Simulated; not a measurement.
# GaHSnBa, LDA with spin-orbit coupling: a self-consistent calculation at fixed positions

Program: an electronic-structure code (development build), plane waves with its own PAW datasets. The cell matches entry 4124025 of the Crystallography Open Database, at 1.001 times its volume per atom.

## Input

Lengths are in Å, energies in eV and positions fractional. Keys for the starting density, mixing and convergence are left out.

```yaml
crystal:
  lattice:
    - [4.5935, 0.0, 0.0]
    - [-2.29675, 3.978089, 0.0]
    - [0.0, 0.0, 5.428182]
  atoms:
    - { symbol: Ga, position: [0.6667, 0.3333, 0.5877] }
    - { symbol: H, position: [0.6667, 0.3333, 0.9092] }
    - { symbol: Sn, position: [0.3333, 0.6667, 0.4594] }
    - { symbol: Ba, position: [0.0, 0.0, 0.0] }
kpoints:
  mp_grid: { grid: [5, 5, 4], shift: [0.0, 0.0, 0.0] }
magnetization:
  noncollinear: true
  spin_orbit: true
scf:
  occupations: { method: gaussian, width: 0.0907 }
hamiltonian:
  pseudopotentials: { kind: paw_fr }
  xc: lda
basis:
  ecutwfc: 420
```

## Result

- Free energy: -15390.6484 eV per cell, -3847.6621 eV per atom (its zero depends on the PAW datasets)
- Energy extrapolated to zero smearing: -15390.6481 eV per cell
- Valence electrons: 38
- k-points at the start of the run: 33
- Spin: spinor wavefunctions, with every site's spin moment under 0.01 μB

Electrons near each atom are the smooth valence density's integral over a sphere (radii in Å: Ga 1.40, H 0.66, Sn 1.40, Ba 1.40). The spheres may overlap, only waves up to 11 Å⁻¹ are summed, and the values aren't ionic charges.

| Atom | Electrons |
|---|---|
| Ga 1 | 12.08 |
| H 2 | 0.63 |
| Sn 3 | 12.35 |
| Ba 4 | 7.34 |

Long-wave Fourier components of the smooth valence density, as its integral over the cell times exp(-iG·r), in electrons:

| h k l | d, Å | Re | Im |
|---|---|---|---|
| 0 0 1 | 5.428 | -13.4 | 3.52 |
| 1 0 0 | 3.978 | -5.53 | 0.95 |
| 0 1 0 | 3.978 | -5.53 | -0.95 |
| 1 -1 0 | 3.978 | -5.54 | -0.95 |
| 0 1 1 | 3.209 | 18.2 | -2.37 |
| 0 1 -1 | 3.209 | 5.17 | 0.72 |
| 1 0 1 | 3.209 | 5.17 | -0.72 |
| 1 0 -1 | 3.209 | 18.2 | 2.37 |
| 1 -1 1 | 3.209 | 18.2 | -2.38 |
| 1 -1 -1 | 3.209 | 5.18 | 0.72 |
| 0 0 2 | 2.714 | 13.3 | -3.46 |
| 1 1 0 | 2.297 | 16.1 | 0.00 |
| 1 -2 0 | 2.297 | 16.1 | 0.00 |
| 2 -1 0 | 2.297 | 16.1 | 0.00 |

This state isn't known to be the ground state.
